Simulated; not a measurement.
# Ba2Mn2O6, r2SCAN +U: a self-consistent calculation at fixed positions

Program: an electronic-structure code (development build), plane waves with its own PAW datasets. The cell is a known structure type with other elements put in, at an estimated volume. It was generated, and needn't be a real material.

## Input

Lengths are in Å, energies in eV and positions fractional. Keys for the starting density, mixing and convergence are left out.

```yaml
crystal:
  lattice:
    - [3.9460415, 0.0, 3.96291142]
    - [0.0, 3.9460415, 0.0]
    - [3.9460415, 0.0, -3.96291142]
  atoms:
    - { symbol: Ba, position: [0.0, 0.0, 0.0] }
    - { symbol: Ba, position: [0.5, 0.0, 0.5] }
    - { symbol: Mn, position: [0.491, 0.5, 0.009], spin: 4.5 }
    - { symbol: Mn, position: [0.991, 0.5, 0.509], spin: -4.5 }
    - { symbol: O, position: [0.258, 0.5, 0.242] }
    - { symbol: O, position: [0.758, 0.5, 0.742] }
    - { symbol: O, position: [0.0075, 0.0, 0.4925] }
    - { symbol: O, position: [0.5075, 0.0, 0.9925] }
    - { symbol: O, position: [0.2575, 0.5, 0.7425] }
    - { symbol: O, position: [0.7575, 0.5, 0.2425] }
kpoints:
  mp_grid: { grid: [3, 5, 3], shift: [0.0, 0.5, 0.0] }
magnetization:
  spin_polarized: true
scf:
  occupations: { method: fermi_dirac }
hamiltonian:
  pseudopotentials: { kind: paw }
  xc: r2scan
  hubbard:
    projectors: all-electron-ortho-atomic
    sites: [{ species: Mn, l: d, u_eff: 4.64 }]
basis:
  ecutwfc: 500
```

## Result

- Free energy: -23151.9697 eV per cell, -2315.1970 eV per atom (its zero depends on the PAW datasets)
- Energy extrapolated to zero smearing: -23151.9146 eV per cell
- Valence electrons: 86
- k-points at the start of the run: 12
- Spin: collinear
- Total spin moment of the cell: about -6.0 μB

Electrons near each atom are the smooth valence density's integral over a sphere (radii in Å: Ba 1.40, Mn 1.40, O 0.95). The spheres may overlap, only waves up to 11 Å⁻¹ are summed, and the values aren't ionic charges. The spin moments are the program's own, from other spheres that don't overlap.

| Atom | Electrons | Spin moment, μB |
|---|---|---|
| Ba 1 | 7.46 | -0.01 |
| Ba 2 | 7.46 | -0.01 |
| Mn 3 | 15.11 | -3.23 |
| Mn 4 | 15.11 | -3.23 |
| O 5 | 5.71 | 0.23 |
| O 6 | 5.71 | 0.23 |
| O 7 | 5.69 | 0.27 |
| O 8 | 5.69 | 0.27 |
| O 9 | 5.69 | 0.26 |
| O 10 | 5.69 | 0.26 |

Long-wave Fourier components of the smooth valence density, as the integral over the cell of the density times exp(-iG·r), in electrons:

| h k l | d, Å | Re | Im |
|---|---|---|---|
| 1 0 -1 | 3.963 | -22.9 | -1.75 |
| 0 1 0 | 3.946 | -23.1 | 0.00 |
| 1 0 1 | 3.946 | -23.1 | 0.00 |
| 0 0 2 | 2.796 | 16.7 | -3.11 |
| 1 1 -1 | 2.796 | 16.7 | 3.12 |
| 1 -1 -1 | 2.796 | 16.7 | 3.12 |
| 2 0 0 | 2.796 | 16.7 | 3.11 |
| 1 1 1 | 2.790 | 16.7 | 0.00 |
| 1 -1 1 | 2.790 | 16.7 | 0.00 |
| 0 1 2 | 2.281 | 8.04 | 4.03 |
| 0 1 -2 | 2.281 | 8.04 | -4.03 |
| 2 1 0 | 2.281 | 8.04 | -4.03 |
| 2 -1 0 | 2.281 | 8.04 | -4.03 |
| 2 0 -2 | 1.982 | 33.8 | -0.15 |

This state isn't known to be the ground state.
